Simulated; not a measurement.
# BeNi2, r2SCAN: a self-consistent calculation at fixed positions

Program: an electronic-structure code (development build), plane waves with its own PAW datasets. The cell is a known structure type with other elements put in, then strained and with its atoms displaced. It was generated, and needn't be a real material.

## Input

Lengths are in Å, energies in eV and positions fractional. Keys for the starting density, mixing and convergence are left out.

```yaml
crystal:
  lattice:
    - [0.003186, 2.528326, 2.442464]
    - [2.381081, 0.051629, 2.394021]
    - [2.354025, 2.452828, 0.078684]
  atoms:
    - { symbol: Be, position: [0.998825, 0.011706, 0.013474] }
    - { symbol: Ni, position: [0.248398, 0.265713, 0.253578] }
    - { symbol: Ni, position: [0.743229, 0.764892, 0.752585] }
kpoints:
  mp_grid: { grid: [6, 7, 7], shift: [0.5, 0.0, 0.5] }
magnetization:
  spin_polarized: false
scf:
  occupations: { method: fermi_dirac }
  lower_state_search: "off"
hamiltonian:
  pseudopotentials: { kind: paw }
  xc: r2scan
basis:
  ecutwfc: 500
```

## Result

- Free energy: -11783.5410 eV per cell, -3927.8470 eV per atom (its zero depends on the PAW datasets)
- Energy extrapolated to zero smearing: -11783.5142 eV per cell
- Valence electrons: 38
- k-points at the start of the run: 147
- Spin: not polarised

Electrons near each atom are the smooth valence density's integral over a sphere (radii in Å: Be 1.31, Ni 1.38). The spheres may overlap, only waves up to 11 Å⁻¹ are summed, and the values aren't ionic charges.

| Atom | Electrons |
|---|---|
| Be 1 | 3.43 |
| Ni 2 | 18.27 |
| Ni 3 | 18.27 |

Long-wave Fourier components of the smooth valence density, as its integral over the cell times exp(-iG·r), in electrons:

| h k l | d, Å | Re | Im |
|---|---|---|---|
| 1 1 1 | 2.824 | 1.15 | -0.14 |
| 1 0 0 | 2.818 | 0.14 | -0.01 |
| 0 1 0 | 2.746 | 0.44 | -0.03 |
| 0 0 1 | 2.704 | 0.39 | -0.04 |
| 1 0 1 | 2.462 | -24.0 | -0.21 |
| 1 1 0 | 2.376 | -23.5 | 1.64 |
| 0 1 1 | 2.366 | -23.3 | 2.69 |
| 2 1 1 | 1.757 | 18.6 | -1.17 |
| 1 -1 0 | 1.715 | 18.0 | 2.22 |
| 1 1 2 | 1.697 | 17.8 | -1.94 |
| 1 2 1 | 1.688 | 17.5 | -3.29 |
| 0 1 -1 | 1.667 | 17.5 | -1.35 |
| 1 0 -1 | 1.666 | 17.6 | 0.80 |
| 2 0 1 | 1.499 | 0.42 | 0.02 |

This state isn't known to be the ground state.
